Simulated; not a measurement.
# Li4H3Rh, r2SCAN with spin-orbit coupling: a self-consistent calculation at fixed positions

Program: an electronic-structure code (development build), plane waves with its own PAW datasets. The cell is a crystal's, with a point defect. It was generated, and needn't be a real material.

## Input

Lengths are in Å, energies in eV and positions fractional. Keys for the starting density, mixing and convergence are left out.

```yaml
crystal:
  lattice:
    - [-0.029079, -0.044538, 4.154066]
    - [3.217062, -3.39303, 2.088944]
    - [3.043969, 3.190857, -2.133754]
  atoms:
    - { symbol: Li, position: [0.220439, 0.154938, 0.600187] }
    - { symbol: Li, position: [0.412618, 0.408872, 0.211417] }
    - { symbol: Li, position: [0.838333, 0.807263, 0.467242] }
    - { symbol: Li, position: [0.547266, 0.605724, 0.782418] }
    - { symbol: H, position: [0.289546, 0.776794, 0.284848] }
    - { symbol: H, position: [0.717892, 0.194073, 0.63075] }
    - { symbol: H, position: [0.853914, 0.376727, 0.236473] }
    - { symbol: Rh, position: [0.957599, 0.999804, 0.006361] }
kpoints:
  mp_grid: { grid: [5, 4, 4], shift: [0.5, 0.5, 0.5] }
magnetization:
  noncollinear: true
  spin_orbit: true
scf:
  occupations: { method: fermi_dirac }
hamiltonian:
  pseudopotentials: { kind: paw_fr }
  xc: r2scan
total_charge: 2
basis:
  ecutwfc: 500
```

## Result

- Free energy: -7287.3323 eV per cell, -910.9165 eV per atom (its zero depends on the PAW datasets)
- Energy extrapolated to zero smearing: -7287.2940 eV per cell
- Valence electrons: 30
- k-points at the start of the run: 40
- Spin: spinor wavefunctions, with every site's spin moment under 0.01 μB

Electrons near each atom are the smooth valence density's integral over a sphere (radii in Å: Li 1.40, H 0.66, Rh 1.40). The spheres may overlap, only waves up to 11 Å⁻¹ are summed, and the values aren't ionic charges.

| Atom | Electrons |
|---|---|
| Li 1 | 2.63 |
| Li 2 | 2.68 |
| Li 3 | 2.58 |
| Li 4 | 2.40 |
| H 5 | 0.69 |
| H 6 | 0.62 |
| H 7 | 0.58 |
| Rh 8 | 15.90 |

Long-wave Fourier components of the smooth valence density, as its integral over the cell times exp(-iG·r), in electrons:

| h k l | d, Å | Re | Im |
|---|---|---|---|
| 0 1 0 | 4.665 | 12.2 | -0.28 |
| 0 0 1 | 4.379 | 9.79 | -0.86 |
| 1 1 -1 | 3.539 | 10.5 | 3.64 |
| 1 0 -1 | 3.484 | 10.2 | 3.77 |
| 1 0 0 | 3.470 | 9.31 | 3.08 |
| 1 1 0 | 3.435 | 12.3 | 2.71 |
| 0 1 -1 | 3.264 | 8.82 | -0.98 |
| 0 1 1 | 3.126 | 8.50 | 0.62 |
| 1 2 -1 | 2.431 | 13.2 | 3.20 |
| 1 -1 0 | 2.402 | 12.9 | 1.87 |
| 1 -1 -1 | 2.378 | 6.79 | 2.23 |
| 1 2 0 | 2.368 | 5.51 | 2.55 |
| 1 1 -2 | 2.362 | 4.49 | 3.82 |
| 0 2 0 | 2.333 | 6.59 | -0.07 |

A later search on this cell and these settings reached a state 12 meV per atom lower, so the state above isn't the ground state.
